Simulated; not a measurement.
# Rb2InF6, RPBE: a self-consistent calculation at fixed positions

Program: an electronic-structure code (development build), plane waves with its own PAW datasets. The cell is a known structure type with other elements put in, at an estimated volume. It was generated, and needn't be a real material.

## Input

Lengths are in Å, energies in eV and positions fractional. Keys for the starting density, mixing and convergence are left out.

```yaml
crystal:
  lattice:
    - [0.0, 4.348599, 4.348599]
    - [4.348599, 0.0, 4.348599]
    - [4.348599, 4.348599, 0.0]
  atoms:
    - { symbol: Rb, position: [0.25, 0.25, 0.25] }
    - { symbol: Rb, position: [0.75, 0.75, 0.75] }
    - { symbol: In, position: [0.0, 0.0, 0.0] }
    - { symbol: F, position: [0.76, 0.24, 0.24] }
    - { symbol: F, position: [0.24, 0.76, 0.24] }
    - { symbol: F, position: [0.24, 0.76, 0.76] }
    - { symbol: F, position: [0.76, 0.24, 0.76] }
    - { symbol: F, position: [0.24, 0.24, 0.76] }
    - { symbol: F, position: [0.76, 0.76, 0.24] }
kpoints:
  mp_grid: { grid: [4, 4, 4], shift: [0.0, 0.0, 0.0] }
magnetization:
  spin_polarized: false
scf:
  occupations: { method: fermi_dirac }
  lower_state_search: "off"
hamiltonian:
  pseudopotentials: { kind: paw }
  xc: rpbe
basis:
  ecutwfc: 420
```

## Result

- Free energy: -17021.3505 eV per cell, -1891.2612 eV per atom (its zero depends on the PAW datasets)
- Energy extrapolated to zero smearing: -17021.2016 eV per cell
- Valence electrons: 73
- k-points at the start of the run: 8
- Spin: not polarised

Electrons near each atom are the smooth valence density's integral over a sphere (radii in Å: Rb 1.40, In 1.40, F 0.96). The spheres may overlap, only waves up to 11 Å⁻¹ are summed, and the values aren't ionic charges.

| Atom | Electrons |
|---|---|
| Rb 1 | 7.46 |
| Rb 2 | 7.46 |
| In 3 | 11.70 |
| F 4 | 6.64 |
| F 5 | 6.64 |
| F 6 | 6.64 |
| F 7 | 6.64 |
| F 8 | 6.64 |
| F 9 | 6.64 |

Long-wave Fourier components of the smooth valence density, as its integral over the cell times exp(-iG·r), in electrons:

| h k l | d, Å | Re | Im |
|---|---|---|---|
| 0 0 1 | 5.021 | 12.5 | 0.00 |
| 0 1 0 | 5.021 | 12.5 | 0.00 |
| 1 0 0 | 5.021 | 12.5 | 0.00 |
| 1 1 1 | 5.021 | 12.5 | 0.00 |
| 0 1 1 | 4.349 | 10.3 | 0.00 |
| 1 0 1 | 4.349 | 10.3 | 0.00 |
| 1 1 0 | 4.349 | 10.3 | 0.00 |
| 0 1 -1 | 3.075 | 5.33 | 0.00 |
| 1 0 -1 | 3.075 | 5.33 | 0.00 |
| 1 1 2 | 3.075 | 5.33 | 0.00 |
| 1 -1 0 | 3.075 | 5.33 | 0.00 |
| 1 2 1 | 3.075 | 5.33 | 0.00 |
| 2 1 1 | 3.075 | 5.33 | 0.00 |
| 0 1 2 | 2.622 | 6.03 | 0.00 |

This state isn't known to be the ground state.
